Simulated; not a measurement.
# Pd6Ge2, PBE: a self-consistent calculation at fixed positions

Program: an electronic-structure code (development build), plane waves with its own PAW datasets. The cell is a known structure type with other elements put in, at an estimated volume. It was generated, and needn't be a real material.

## Input

Lengths are in Å, energies in eV and positions fractional. Keys for the starting density, mixing and convergence are left out.

```yaml
crystal:
  lattice:
    - [2.61289, -5.049408, 0.0]
    - [2.61289, -1.848663, -4.698828]
    - [6.185426, 0.0, 0.0]
  atoms:
    - { symbol: Pd, position: [0.38, 0.75, 0.75] }
    - { symbol: Pd, position: [0.12, 0.38, 0.75] }
    - { symbol: Pd, position: [0.75, 0.12, 0.75] }
    - { symbol: Pd, position: [0.62, 0.25, 0.25] }
    - { symbol: Pd, position: [0.88, 0.62, 0.25] }
    - { symbol: Pd, position: [0.25, 0.88, 0.25] }
    - { symbol: Ge, position: [0.0, 0.0, 0.0] }
    - { symbol: Ge, position: [0.5, 0.5, 0.5] }
kpoints:
  mp_grid: { grid: [4, 4, 4], shift: [0.0, 0.0, 0.0] }
magnetization:
  spin_polarized: false
scf:
  occupations: { method: fermi_dirac }
  lower_state_search: "off"
hamiltonian:
  pseudopotentials: { kind: paw }
  xc: pbe
basis:
  ecutwfc: 420
```

## Result

- Free energy: -50424.5425 eV per cell, -6303.0678 eV per atom (its zero depends on the PAW datasets)
- Energy extrapolated to zero smearing: -50424.4938 eV per cell
- Valence electrons: 136
- k-points at the start of the run: 13
- Spin: not polarised

Electrons near each atom are the smooth valence density's integral over a sphere (radii in Å: Pd 1.40, Ge 1.40). The spheres may overlap, only waves up to 11 Å⁻¹ are summed, and the values aren't ionic charges.

| Atom | Electrons |
|---|---|
| Pd 1 | 17.39 |
| Pd 2 | 17.39 |
| Pd 3 | 17.39 |
| Pd 4 | 17.39 |
| Pd 5 | 17.39 |
| Pd 6 | 17.39 |
| Ge 7 | 14.50 |
| Ge 8 | 14.50 |

Long-wave Fourier components of the smooth valence density, as its integral over the cell times exp(-iG·r), in electrons:

| h k l | d, Å | Re | Im |
|---|---|---|---|
| 1 1 0 | 4.173 | 33.0 | 0.00 |
| 1 0 1 | 4.173 | 33.0 | 0.00 |
| 0 1 1 | 4.173 | 33.0 | 0.00 |
| 1 0 -1 | 3.072 | 10.6 | 0.00 |
| 0 1 -1 | 3.072 | 10.6 | 0.00 |
| 1 1 2 | 3.072 | 10.6 | 0.00 |
| 2 1 1 | 2.843 | -13.1 | 0.00 |
| 1 2 1 | 2.843 | -13.1 | 0.00 |
| 1 -1 0 | 2.843 | -13.1 | 0.00 |
| 0 0 2 | 2.621 | -44.1 | 0.00 |
| 2 1 0 | 2.499 | -48.2 | 0.00 |
| 2 1 2 | 2.499 | 48.2 | 0.00 |
| 1 2 2 | 2.499 | -48.2 | 0.00 |
| 1 -1 1 | 2.499 | -48.2 | 0.00 |

This state isn't known to be the ground state.
